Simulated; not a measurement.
# P4Ni4Eu2, PBE: a self-consistent calculation at fixed positions

Program: an electronic-structure code (development build), plane waves with its own PAW datasets. The cell is disordered. It was generated, and needn't be a real material.

## Input

Lengths are in Å, energies in eV and positions fractional. Keys for the starting density, mixing and convergence are left out.

```yaml
crystal:
  lattice:
    - [5.7687, -0.355751, -0.10163]
    - [-1.516293, 5.336117, 2.857577]
    - [-1.474465, -1.035865, 4.390832]
  atoms:
    - { symbol: P, position: [0.199224, 0.473958, 0.870992] }
    - { symbol: P, position: [0.49271, 0.578874, 0.661181] }
    - { symbol: P, position: [0.421105, 0.675523, 0.18578] }
    - { symbol: P, position: [0.947198, 0.202946, 0.684092] }
    - { symbol: Ni, position: [0.660352, 0.985665, 0.389937] }
    - { symbol: Ni, position: [0.619194, 0.392161, 0.302669] }
    - { symbol: Ni, position: [0.423481, 0.024786, 0.896616] }
    - { symbol: Ni, position: [0.766511, 0.30548, 0.955129] }
    - { symbol: Eu, position: [0.150533, 0.104344, 0.321627] }
    - { symbol: Eu, position: [0.957053, 0.758114, 0.902647] }
kpoints:
  mp_grid: { grid: [4, 3, 4], shift: [0.5, 0.5, 0.0] }
magnetization:
  spin_polarized: false
scf:
  occupations: { method: fermi_dirac }
  lower_state_search: "off"
hamiltonian:
  pseudopotentials: { kind: paw }
  xc: pbe
basis:
  ecutwfc: 420
```

## Result

- Free energy: -43901.6981 eV per cell, -4390.1698 eV per atom (its zero depends on the PAW datasets)
- Energy extrapolated to zero smearing: -43900.9407 eV per cell
- Valence electrons: 126
- k-points at the start of the run: 24
- Spin: not polarised

Electrons near each atom are the smooth valence density's integral over a sphere (radii in Å: P 1.39, Ni 1.38, Eu 1.40). The spheres may overlap, only waves up to 11 Å⁻¹ are summed, and the values aren't ionic charges.

| Atom | Electrons |
|---|---|
| P 1 | 5.56 |
| P 2 | 5.17 |
| P 3 | 5.48 |
| P 4 | 5.25 |
| Ni 5 | 18.09 |
| Ni 6 | 17.82 |
| Ni 7 | 17.94 |
| Ni 8 | 18.11 |
| Eu 9 | 15.11 |
| Eu 10 | 15.18 |

Long-wave Fourier components of the smooth valence density, as the integral over the cell of the density times exp(-iG·r), in electrons:

| h k l | d, Å | Re | Im |
|---|---|---|---|
| 0 1 0 | 5.772 | 18.6 | -20.6 |
| 1 0 0 | 5.346 | -14.3 | 22.0 |
| 1 -1 0 | 4.461 | -14.6 | -19.3 |
| 0 0 1 | 4.376 | 15.8 | -10.1 |
| 1 -1 -1 | 3.989 | -24.0 | -7.48 |
| 0 1 1 | 3.978 | -18.2 | -0.71 |
| 1 0 -1 | 3.874 | -0.55 | -11.5 |
| 1 1 0 | 3.541 | 6.65 | -3.08 |
| 0 1 -1 | 3.142 | 6.38 | -0.92 |
| 1 0 1 | 3.046 | 13.5 | 9.34 |
| 1 -2 -1 | 2.898 | -42.0 | -13.3 |
| 0 2 0 | 2.886 | 11.9 | 8.70 |
| 1 -2 0 | 2.822 | -0.86 | 0.29 |
| 1 1 -1 | 2.769 | 4.06 | 7.86 |

This state isn't known to be the ground state. Spin polarisation was switched off, and a magnetic state may lie much lower.
